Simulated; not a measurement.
# Ca2Ti2N3, a composed functional: a self-consistent calculation at fixed positions

Program: an electronic-structure code (development build), plane waves with its own PAW datasets. The cell is a crystal's, with a point defect. It was generated, and needn't be a real material.

## Input

Lengths are in Å, energies in eV and positions fractional. Keys for the starting density, mixing and convergence are left out.

```yaml
crystal:
  lattice:
    - [3.987474, 0.00992, 0.011294]
    - [0.009106, 3.64546, 0.005974]
    - [0.021641, 0.012469, 7.644369]
  atoms:
    - { symbol: Ca, position: [0.082924, 0.975472, 0.845294] }
    - { symbol: Ca, position: [0.576308, 0.49478, 0.149724] }
    - { symbol: Ti, position: [0.091283, 0.991673, 0.406575] }
    - { symbol: Ti, position: [0.58443, 0.491715, 0.59498] }
    - { symbol: "N", position: [0.587196, 0.993932, 0.470016] }
    - { symbol: "N", position: [0.131854, 0.992645, 0.166022] }
    - { symbol: "N", position: [0.6172, 0.521369, 0.833694] }
kpoints:
  mp_grid: { grid: [5, 5, 3], shift: [0.5, 0.0, 0.5] }
magnetization:
  spin_polarized: false
scf:
  occupations: { method: fermi_dirac }
  lower_state_search: "off"
hamiltonian:
  pseudopotentials: { kind: paw }
  xc:
    exchange: { pbe: { weight: 1.0, kappa: 0.459, mu: 0.2568 } }
    correlation: lda
basis:
  ecutwfc: 420
```

## Result

- Free energy: -9913.1703 eV per cell, -1416.1672 eV per atom (its zero depends on the PAW datasets)
- Energy extrapolated to zero smearing: -9913.1012 eV per cell
- Valence electrons: 59
- k-points at the start of the run: 38
- Spin: not polarised

Electrons near each atom are the smooth valence density's integral over a sphere (radii in Å: Ca 1.40, Ti 1.40, N 1.02). The spheres may overlap, only waves up to 11 Å⁻¹ are summed, and the values aren't ionic charges.

| Atom | Electrons |
|---|---|
| Ca 1 | 8.51 |
| Ca 2 | 8.50 |
| Ti 3 | 11.51 |
| Ti 4 | 11.53 |
| N 5 | 4.98 |
| N 6 | 4.86 |
| N 7 | 4.88 |

Long-wave Fourier components of the smooth valence density, as its integral over the cell times exp(-iG·r), in electrons:

| h k l | d, Å | Re | Im |
|---|---|---|---|
| 0 0 1 | 7.644 | -7.75 | -0.65 |
| 1 0 0 | 3.987 | -4.08 | 1.27 |
| 0 0 2 | 3.822 | 1.73 | 1.28 |
| 0 1 0 | 3.645 | 3.82 | 1.68 |
| 1 0 1 | 3.544 | -1.34 | -4.77 |
| 1 0 -1 | 3.527 | 7.26 | 1.04 |
| 0 1 1 | 3.295 | -4.53 | -5.56 |
| 0 1 -1 | 3.286 | -3.03 | 6.80 |
| 1 0 2 | 2.767 | 4.10 | 16.1 |
| 1 0 -2 | 2.752 | -9.29 | -12.6 |
| 1 1 0 | 2.697 | 22.7 | -13.6 |
| 1 -1 0 | 2.684 | 21.4 | -15.7 |
| 0 1 2 | 2.642 | 0.89 | 17.0 |
| 0 1 -2 | 2.634 | 4.47 | -17.8 |

This state isn't known to be the ground state.
